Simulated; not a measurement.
# Te4Ti2Li2, r2SCAN: a self-consistent calculation at fixed positions

Program: an electronic-structure code (development build), plane waves with its own PAW datasets. The cell is a known structure type with other elements put in, then strained and with its atoms displaced. It was generated, and needn't be a real material.

## Input

Lengths are in Å, energies in eV and positions fractional. Keys for the starting density, mixing and convergence are left out.

```yaml
crystal:
  lattice:
    - [0.005266, 6.125848, -0.132799]
    - [6.563903, 0.005266, -0.163344]
    - [3.434903, 3.187766, -6.079156]
  atoms:
    - { symbol: Te, position: [0.373573, 0.354857, 0.750343] }
    - { symbol: Te, position: [0.649279, 0.12216, 0.25277] }
    - { symbol: Te, position: [0.877877, 0.904161, 0.746754] }
    - { symbol: Te, position: [0.104479, 0.623269, 0.255351] }
    - { symbol: Ti, position: [0.997807, 0.001754, 0.002905] }
    - { symbol: Ti, position: [0.749754, 0.246027, 0.506218] }
    - { symbol: Li, position: [0.495534, 0.484189, 0.009117] }
    - { symbol: Li, position: [0.236703, 0.749392, 0.508434] }
kpoints:
  mp_grid: { grid: [4, 3, 3], shift: [0.0, 0.0, 0.0] }
magnetization:
  spin_polarized: false
scf:
  occupations: { method: fermi_dirac }
  lower_state_search: "off"
hamiltonian:
  pseudopotentials: { kind: paw }
  xc: r2scan
basis:
  ecutwfc: 500
```

## Result

- Free energy: -33403.9255 eV per cell, -4175.4907 eV per atom (its zero depends on the PAW datasets)
- Energy extrapolated to zero smearing: -33403.7686 eV per cell
- Valence electrons: 94
- k-points at the start of the run: 19
- Spin: not polarised

Electrons near each atom are the smooth valence density's integral over a sphere (radii in Å: Te 1.40, Ti 1.40, Li 1.40). The spheres may overlap, only waves up to 11 Å⁻¹ are summed, and the values aren't ionic charges.

| Atom | Electrons |
|---|---|
| Te 1 | 14.32 |
| Te 2 | 14.29 |
| Te 3 | 14.30 |
| Te 4 | 14.31 |
| Ti 5 | 10.88 |
| Ti 6 | 10.90 |
| Li 7 | 2.59 |
| Li 8 | 2.62 |

Long-wave Fourier components of the smooth valence density, as the integral over the cell of the density times exp(-iG·r), in electrons:

| h k l | d, Å | Re | Im |
|---|---|---|---|
| 0 0 1 | 5.921 | -0.95 | 0.21 |
| 0 1 1 | 5.863 | 10.8 | 9.83 |
| 0 1 0 | 5.619 | 10.8 | -10.9 |
| 1 0 1 | 5.534 | 9.61 | -10.1 |
| 1 0 0 | 5.347 | 10.6 | 9.94 |
| 1 1 1 | 4.475 | 0.10 | 0.07 |
| 1 -1 0 | 4.475 | 0.00 | 1.34 |
| 1 1 2 | 3.688 | 19.2 | -44.6 |
| 1 -1 -1 | 3.576 | 20.5 | -42.2 |
| 1 -1 1 | 3.564 | 20.5 | 42.1 |
| 1 1 0 | 3.463 | 20.4 | 42.4 |
| 0 1 2 | 3.460 | 3.52 | -4.68 |
| 1 0 2 | 3.383 | 4.75 | 4.07 |
| 0 1 -1 | 3.310 | 3.06 | 3.18 |

This state isn't known to be the ground state.
